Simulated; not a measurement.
# Cu2C2O6, r2SCAN +U: a self-consistent calculation at fixed positions

Program: an electronic-structure code (development build), plane waves with its own PAW datasets. The cell is a slab in vacuum. It was generated, and needn't be a real material.

## Input

Lengths are in Å, energies in eV and positions fractional. Keys for the starting density, mixing and convergence are left out.

```yaml
crystal:
  lattice:
    - [4.645762, 0.0, 0.0]
    - [2.340259, -5.185752, 0.0]
    - [0.0, 0.0, 11.348323]
  atoms:
    - { symbol: Cu, position: [0.860156, 0.928257, 0.129168], spin: 1.0 }
    - { symbol: Cu, position: [0.134389, 0.332751, 0.293418], spin: -1.0 }
    - { symbol: C, position: [0.497901, 0.610841, 0.212281], spin: 0.0 }
    - { symbol: C, position: [0.210724, 0.22191, 0.040246], spin: 0.0 }
    - { symbol: O, position: [0.652624, 0.576683, 0.301325], spin: 0.0 }
    - { symbol: O, position: [0.246757, 0.619276, 0.213323], spin: 0.0 }
    - { symbol: O, position: [0.583333, 0.696109, 0.11204], spin: 0.0 }
    - { symbol: O, position: [0.640711, 0.055745, 0.291643], spin: 0.0 }
    - { symbol: O, position: [0.473945, 0.227234, 0.03863], spin: 0.0 }
    - { symbol: O, position: [0.09481, 0.168485, 0.132698], spin: 0.0 }
kpoints:
  mp_grid: { grid: [4, 4, 1], shift: [0.5, 0.5, 0.0] }
magnetization:
  spin_polarized: true
scf:
  occupations: { method: fermi_dirac }
hamiltonian:
  pseudopotentials: { kind: paw }
  xc: r2scan
  hubbard:
    projectors: all-electron-ortho-atomic
    sites: [{ species: Cu, l: d, u_eff: 6.99 }]
basis:
  ecutwfc: 500
```

## Result

- Free energy: -17163.0644 eV per cell, -1716.3064 eV per atom (its zero depends on the PAW datasets)
- Energy extrapolated to zero smearing: -17163.0450 eV per cell
- Valence electrons: 82
- k-points at the start of the run: 8
- Spin: collinear
- Total spin moment of the cell: about -2.0 μB

Electrons near each atom are the smooth valence density's integral over a sphere (radii in Å: Cu 1.40, C 1.06, O 0.95). The spheres may overlap, only waves up to 11 Å⁻¹ are summed, and the values aren't ionic charges. The spin moments are the program's own, from other spheres that don't overlap.

| Atom | Electrons | Spin moment, μB |
|---|---|---|
| Cu 1 | 18.21 | -0.66 |
| Cu 2 | 18.21 | -0.36 |
| C 3 | 6.69 | 0.01 |
| C 4 | 5.19 | 0.14 |
| O 5 | 6.06 | -0.09 |
| O 6 | 6.22 | -0.05 |
| O 7 | 5.82 | -0.14 |
| O 8 | 5.30 | -1.08 |
| O 9 | 5.93 | 0.06 |
| O 10 | 5.95 | 0.01 |

Long-wave Fourier components of the smooth valence density, as its integral over the cell times exp(-iG·r), in electrons:

| h k l | d, Å | Re | Im |
|---|---|---|---|
| 0 0 1 | 11.348 | 24.4 | -62.5 |
| 0 0 2 | 5.674 | -24.6 | -21.2 |
| 0 1 0 | 5.186 | 2.77 | -8.91 |
| 0 1 1 | 4.717 | 8.06 | 4.36 |
| 0 1 -1 | 4.717 | 17.6 | 0.87 |
| 1 1 0 | 4.245 | -13.0 | 7.75 |
| 1 0 0 | 4.234 | 7.41 | -0.34 |
| 1 1 1 | 3.976 | 7.36 | 18.7 |
| 1 1 -1 | 3.976 | -0.42 | -1.27 |
| 1 0 1 | 3.967 | -0.68 | -3.61 |
| 1 0 -1 | 3.967 | 1.59 | 13.4 |
| 0 1 2 | 3.828 | 23.6 | -16.3 |
| 0 1 -2 | 3.828 | -1.53 | 18.5 |
| 0 0 3 | 3.783 | 1.39 | 0.34 |

This state isn't known to be the ground state.
